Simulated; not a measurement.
# O, a composed functional: a self-consistent calculation at fixed positions

Program: an electronic-structure code (development build), plane waves with its own PAW datasets. The system is an isolated atom, molecule or cluster in a periodic box.

## Input

Lengths are in Å, energies in eV and positions fractional. Keys for the starting density, mixing and convergence are left out.

```yaml
crystal:
  lattice:
    - [7.567443, 0.0, 0.0]
    - [0.0, 7.832059, 0.0]
    - [0.0, 0.0, 7.425082]
  atoms:
    - { symbol: O, position: [0.5, 0.5, 0.5], spin: 2.0 }
kpoints:
  mp_grid: { grid: [1, 1, 1], shift: [0.0, 0.0, 0.0] }
magnetization:
  spin_polarized: true
scf:
  occupations: { method: fermi_dirac }
hamiltonian:
  pseudopotentials: { kind: paw }
  xc: { exchange: r2scan, correlation: pbe }
basis:
  ecutwfc: 500
```

## Result

- Free energy: -563.0915 eV per cell, -563.0915 eV per atom (its zero depends on the PAW datasets)
- Energy extrapolated to zero smearing: -563.0915 eV per cell
- Valence electrons: 6
- k-points at the start of the run: 1 (the crystal's symmetry wasn't imposed)
- Spin: collinear
- Total spin moment of the cell: about 2.0 μB

Electrons near each atom are the smooth valence density's integral over a sphere (radii in Å: O 0.95). The spheres may overlap, only waves up to 11 Å⁻¹ are summed, and the values aren't ionic charges. The spin moments are the program's own, from other spheres that don't overlap.

| Atom | Electrons | Spin moment, μB |
|---|---|---|
| O 1 | 5.05 | 2.00 |

Long-wave Fourier components of the smooth valence density, as its integral over the cell times exp(-iG·r), in electrons:

| h k l | d, Å | Re | Im |
|---|---|---|---|
| 0 1 0 | 7.832 | -5.66 | 0.00 |
| 1 0 0 | 7.567 | -5.64 | 0.00 |
| 0 0 1 | 7.425 | -5.67 | 0.00 |
| 1 1 0 | 5.442 | 5.26 | 0.00 |
| 1 -1 0 | 5.442 | 5.41 | 0.00 |
| 0 1 1 | 5.388 | 5.36 | 0.00 |
| 0 1 -1 | 5.388 | 5.36 | 0.00 |
| 1 0 1 | 5.300 | 5.34 | 0.00 |
| 1 0 -1 | 5.300 | 5.34 | 0.00 |
| 1 1 1 | 4.389 | -4.98 | 0.00 |
| 1 1 -1 | 4.389 | -4.98 | 0.00 |
| 1 -1 1 | 4.389 | -5.12 | 0.00 |
| 1 -1 -1 | 4.389 | -5.12 | 0.00 |
| 0 2 0 | 3.916 | 4.80 | 0.00 |

This state isn't known to be the ground state.
